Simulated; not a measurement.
# TmS, PBE: a self-consistent calculation at fixed positions

Program: an electronic-structure code (development build), plane waves with its own PAW datasets. The cell is a known structure type with other elements put in, at an estimated volume. It was generated, and needn't be a real material.

## Input

Lengths are in Å, energies in eV and positions fractional. Keys for the starting density, mixing and convergence are left out.

```yaml
crystal:
  lattice:
    - [0.0, 2.729063, 2.729063]
    - [2.729063, 0.0, 2.729063]
    - [2.729063, 2.729063, 0.0]
  atoms:
    - { symbol: Tm, position: [0.0, 0.0, 0.0] }
    - { symbol: S, position: [0.5, 0.5, 0.5] }
kpoints:
  mp_grid: { grid: [6, 6, 6], shift: [0.0, 0.0, 0.0] }
magnetization:
  spin_polarized: false
scf:
  occupations: { method: fermi_dirac }
  lower_state_search: "off"
hamiltonian:
  pseudopotentials: { kind: paw }
  xc: pbe
basis:
  ecutwfc: 420
```

## Result

- Free energy: -13817.7723 eV per cell, -6908.8862 eV per atom (its zero depends on the PAW datasets)
- Energy extrapolated to zero smearing: -13817.6014 eV per cell
- Valence electrons: 29
- k-points at the start of the run: 16
- Spin: not polarised

Electrons near each atom are the smooth valence density's integral over a sphere (radii in Å: Tm 1.40, S 1.32). The spheres may overlap, only waves up to 11 Å⁻¹ are summed, and the values aren't ionic charges.

| Atom | Electrons |
|---|---|
| Tm 1 | 21.05 |
| S 2 | 5.51 |

Long-wave Fourier components of the smooth valence density, as its integral over the cell times exp(-iG·r), in electrons:

| h k l | d, Å | Re | Im |
|---|---|---|---|
| 0 0 1 | 3.151 | 13.3 | 0.00 |
| 0 1 0 | 3.151 | 13.3 | 0.00 |
| 1 0 0 | 3.151 | 13.3 | 0.00 |
| 1 1 1 | 3.151 | 13.3 | 0.00 |
| 0 1 1 | 2.729 | 17.2 | 0.00 |
| 1 0 1 | 2.729 | 17.2 | 0.00 |
| 1 1 0 | 2.729 | 17.2 | 0.00 |
| 0 1 -1 | 1.930 | 11.9 | 0.00 |
| 1 0 -1 | 1.930 | 11.9 | 0.00 |
| 1 1 2 | 1.930 | 11.9 | 0.00 |
| 1 2 1 | 1.930 | 11.9 | 0.00 |
| 1 -1 0 | 1.930 | 11.9 | 0.00 |
| 2 1 1 | 1.930 | 11.9 | 0.00 |
| 0 1 2 | 1.646 | 9.20 | 0.00 |

This state isn't known to be the ground state.
